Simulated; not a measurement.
# PbAg2S4Ba, a composed functional: a self-consistent calculation at fixed positions

Program: an electronic-structure code (development build), plane waves with its own PAW datasets. The cell is a known structure type with other elements put in, then strained and with its atoms displaced. It was generated, and needn't be a real material.

## Input

Lengths are in Å, energies in eV and positions fractional. Keys for the starting density, mixing and convergence are left out.

```yaml
crystal:
  lattice:
    - [-3.550655, 3.635084, 4.255944]
    - [3.481699, -3.582556, 4.152478]
    - [3.543015, 3.574916, -4.211207]
  atoms:
    - { symbol: Pb, position: [0.494095, 0.499987, 0.999455] }
    - { symbol: Ag, position: [0.779916, 0.274802, 0.515535] }
    - { symbol: Ag, position: [0.267316, 0.761683, 0.505899] }
    - { symbol: S, position: [0.498698, 0.537663, 0.374373] }
    - { symbol: S, position: [0.449914, 0.839757, 0.011099] }
    - { symbol: S, position: [0.110101, 0.1337, 0.59243] }
    - { symbol: S, position: [0.890326, 0.500646, 0.045634] }
    - { symbol: Ba, position: [0.021924, 0.018246, 0.041271] }
kpoints:
  mp_grid: { grid: [3, 4, 4], shift: [0.0, 0.5, 0.5] }
magnetization:
  spin_polarized: false
scf:
  occupations: { method: gaussian, width: 0.0555 }
  lower_state_search: "off"
hamiltonian:
  pseudopotentials: { kind: paw }
  xc: { exchange: r2scan, correlation: pbesol }
basis:
  ecutwfc: 500
```

## Result

- Free energy: -36774.8995 eV per cell, -4596.8624 eV per atom (its zero depends on the PAW datasets)
- Energy extrapolated to zero smearing: -36774.8995 eV per cell
- Valence electrons: 86
- k-points at the start of the run: 24
- Spin: not polarised

Electrons near each atom are the smooth valence density's integral over a sphere (radii in Å: Pb 1.40, Ag 1.40, S 1.32, Ba 1.40). The spheres may overlap, only waves up to 11 Å⁻¹ are summed, and the values aren't ionic charges.

| Atom | Electrons |
|---|---|
| Pb 1 | 12.27 |
| Ag 2 | 17.91 |
| Ag 3 | 18.00 |
| S 4 | 5.45 |
| S 5 | 5.48 |
| S 6 | 5.39 |
| S 7 | 5.34 |
| Ba 8 | 7.30 |

Long-wave Fourier components of the smooth valence density, as its integral over the cell times exp(-iG·r), in electrons:

| h k l | d, Å | Re | Im |
|---|---|---|---|
| 1 0 0 | 5.507 | -5.04 | -3.08 |
| 0 1 -1 | 5.439 | -8.54 | 1.02 |
| 1 0 -1 | 5.435 | -7.81 | -0.20 |
| 0 1 0 | 5.347 | -9.41 | 0.99 |
| 1 -1 0 | 5.036 | -13.4 | 3.14 |
| 0 0 1 | 5.026 | -13.5 | -1.79 |
| 1 1 -1 | 4.204 | -22.1 | 5.68 |
| 1 -1 1 | 3.605 | 30.6 | -4.30 |
| 1 -1 -1 | 3.512 | 30.7 | 0.95 |
| 2 0 -1 | 3.260 | 35.7 | 3.77 |
| 1 1 -2 | 3.229 | 38.9 | -12.0 |
| 1 1 0 | 3.219 | 37.2 | -16.1 |
| 0 2 -1 | 3.195 | 36.8 | 4.68 |
| 2 -1 0 | 3.017 | -3.28 | -6.78 |

This state isn't known to be the ground state.
